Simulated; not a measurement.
# CdDy, PBE: a self-consistent calculation at fixed positions

Program: an electronic-structure code (development build), plane waves with its own PAW datasets. The cell is a known structure type with other elements put in, then strained and with its atoms displaced. It was generated, and needn't be a real material.

## Input

Lengths are in Å, energies in eV and positions fractional. Keys for the starting density, mixing and convergence are left out.

```yaml
crystal:
  lattice:
    - [3.833712, -0.005088, 0.011765]
    - [-0.005088, 3.82471, 0.009838]
    - [0.011765, 0.009838, 3.821239]
  atoms:
    - { symbol: Cd, position: [0.957097, 0.013836, 0.99654] }
    - { symbol: Dy, position: [0.439493, 0.480767, 0.499708] }
kpoints:
  mp_grid: { grid: [5, 5, 5], shift: [0.5, 0.5, 0.0] }
magnetization:
  spin_polarized: false
scf:
  occupations: { method: fermi_dirac }
  lower_state_search: "off"
hamiltonian:
  pseudopotentials: { kind: paw }
  xc: pbe
basis:
  ecutwfc: 420
```

## Result

- Free energy: -18857.0849 eV per cell, -9428.5424 eV per atom (its zero depends on the PAW datasets)
- Energy extrapolated to zero smearing: -18856.6889 eV per cell
- Valence electrons: 40
- k-points at the start of the run: 63
- Spin: not polarised

Electrons near each atom are the smooth valence density's integral over a sphere (radii in Å: Cd 1.40, Dy 1.40). The spheres may overlap, only waves up to 11 Å⁻¹ are summed, and the values aren't ionic charges.

| Atom | Electrons |
|---|---|
| Cd 1 | 18.78 |
| Dy 2 | 17.84 |

Long-wave Fourier components of the smooth valence density, as its integral over the cell times exp(-iG·r), in electrons:

| h k l | d, Å | Re | Im |
|---|---|---|---|
| 1 0 0 | 3.834 | 1.32 | -1.32 |
| 0 1 0 | 3.825 | 0.88 | -3.12 |
| 0 0 1 | 3.821 | 0.83 | 0.31 |
| 1 0 1 | 2.715 | 22.9 | 7.98 |
| 1 -1 0 | 2.711 | 23.1 | 7.37 |
| 0 1 1 | 2.710 | 24.1 | 0.63 |
| 1 1 0 | 2.704 | 22.5 | 7.89 |
| 1 0 -1 | 2.698 | 22.9 | 7.38 |
| 0 1 -1 | 2.696 | 24.0 | 0.04 |
| 1 1 1 | 2.216 | 1.43 | -2.68 |
| 1 -1 1 | 2.212 | 0.03 | 1.25 |
| 1 -1 -1 | 2.211 | 0.18 | 0.87 |
| 1 1 -1 | 2.199 | 1.48 | -3.06 |
| 2 0 0 | 1.917 | 13.5 | 10.2 |

This state isn't known to be the ground state.
